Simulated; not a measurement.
# TbZn12, a composed functional: a self-consistent calculation at fixed positions

Program: an electronic-structure code (development build), plane waves with its own PAW datasets. The cell is a known structure type with other elements put in, then strained and with its atoms displaced. It was generated, and needn't be a real material.

## Input

Lengths are in Å, energies in eV and positions fractional. Keys for the starting density, mixing and convergence are left out.

```yaml
crystal:
  lattice:
    - [0.003759, 0.077037, 5.091161]
    - [4.353618, -4.351711, 2.483163]
    - [4.394078, 4.39593, -2.476759]
  atoms:
    - { symbol: Tb, position: [0.013485, 0.029192, 0.017528] }
    - { symbol: Zn, position: [0.517176, 0.979827, 0.511294] }
    - { symbol: Zn, position: [0.513831, 0.500289, 0.025681] }
    - { symbol: Zn, position: [0.977158, 0.002064, 0.495768] }
    - { symbol: Zn, position: [0.962869, 0.52164, 0.990126] }
    - { symbol: Zn, position: [0.541746, 0.789238, 0.781352] }
    - { symbol: Zn, position: [0.267725, 0.220042, 0.764275] }
    - { symbol: Zn, position: [0.509381, 0.229945, 0.226735] }
    - { symbol: Zn, position: [0.747049, 0.765369, 0.231435] }
    - { symbol: Zn, position: [0.027413, 0.386497, 0.350087] }
    - { symbol: Zn, position: [0.329262, 0.645498, 0.343106] }
    - { symbol: Zn, position: [0.015171, 0.627027, 0.647438] }
    - { symbol: Zn, position: [0.607851, 0.362271, 0.641328] }
kpoints:
  mp_grid: { grid: [4, 3, 3], shift: [0.0, 0.0, 0.0] }
magnetization:
  spin_polarized: false
scf:
  occupations: { method: fermi_dirac }
  lower_state_search: standard
hamiltonian:
  pseudopotentials: { kind: paw }
  xc: { exchange: r2scan, correlation: pbesol }
basis:
  ecutwfc: 500
```

## Result

- Free energy: -49931.1472 eV per cell, -3840.8575 eV per atom (its zero depends on the PAW datasets)
- Energy extrapolated to zero smearing: -49931.0359 eV per cell
- Valence electrons: 163
- k-points at the start of the run: 19
- Spin: not polarised

Electrons near each atom are the smooth valence density's integral over a sphere (radii in Å: Tb 1.40, Zn 1.40). The spheres may overlap, only waves up to 11 Å⁻¹ are summed, and the values aren't ionic charges.

| Atom | Electrons |
|---|---|
| Tb 1 | 16.78 |
| Zn 2 | 11.63 |
| Zn 3 | 11.61 |
| Zn 4 | 11.54 |
| Zn 5 | 11.69 |
| Zn 6 | 11.51 |
| Zn 7 | 11.46 |
| Zn 8 | 11.50 |
| Zn 9 | 11.61 |
| Zn 10 | 11.50 |
| Zn 11 | 11.46 |
| Zn 12 | 11.42 |
| Zn 13 | 11.35 |

Long-wave Fourier components of the smooth valence density, as its integral over the cell times exp(-iG·r), in electrons:

| h k l | d, Å | Re | Im |
|---|---|---|---|
| 0 0 1 | 6.243 | -3.60 | -3.22 |
| 0 1 0 | 6.180 | -6.20 | 0.61 |
| 1 0 0 | 4.467 | 0.61 | 2.55 |
| 0 1 -1 | 4.411 | -9.70 | -4.22 |
| 1 1 0 | 4.401 | -6.62 | 2.72 |
| 1 0 -1 | 4.397 | 1.80 | 5.73 |
| 0 1 1 | 4.374 | -6.95 | 0.80 |
| 1 1 -1 | 4.352 | -1.00 | -3.14 |
| 1 0 1 | 3.165 | 9.34 | 0.00 |
| 1 -1 0 | 3.147 | 12.7 | -0.38 |
| 1 1 1 | 3.135 | 14.1 | -15.7 |
| 0 0 2 | 3.121 | 2.12 | -5.27 |
| 1 -1 -1 | 3.115 | 12.6 | -4.85 |
| 1 0 -2 | 3.091 | 11.1 | -0.73 |

This state isn't known to be the ground state.
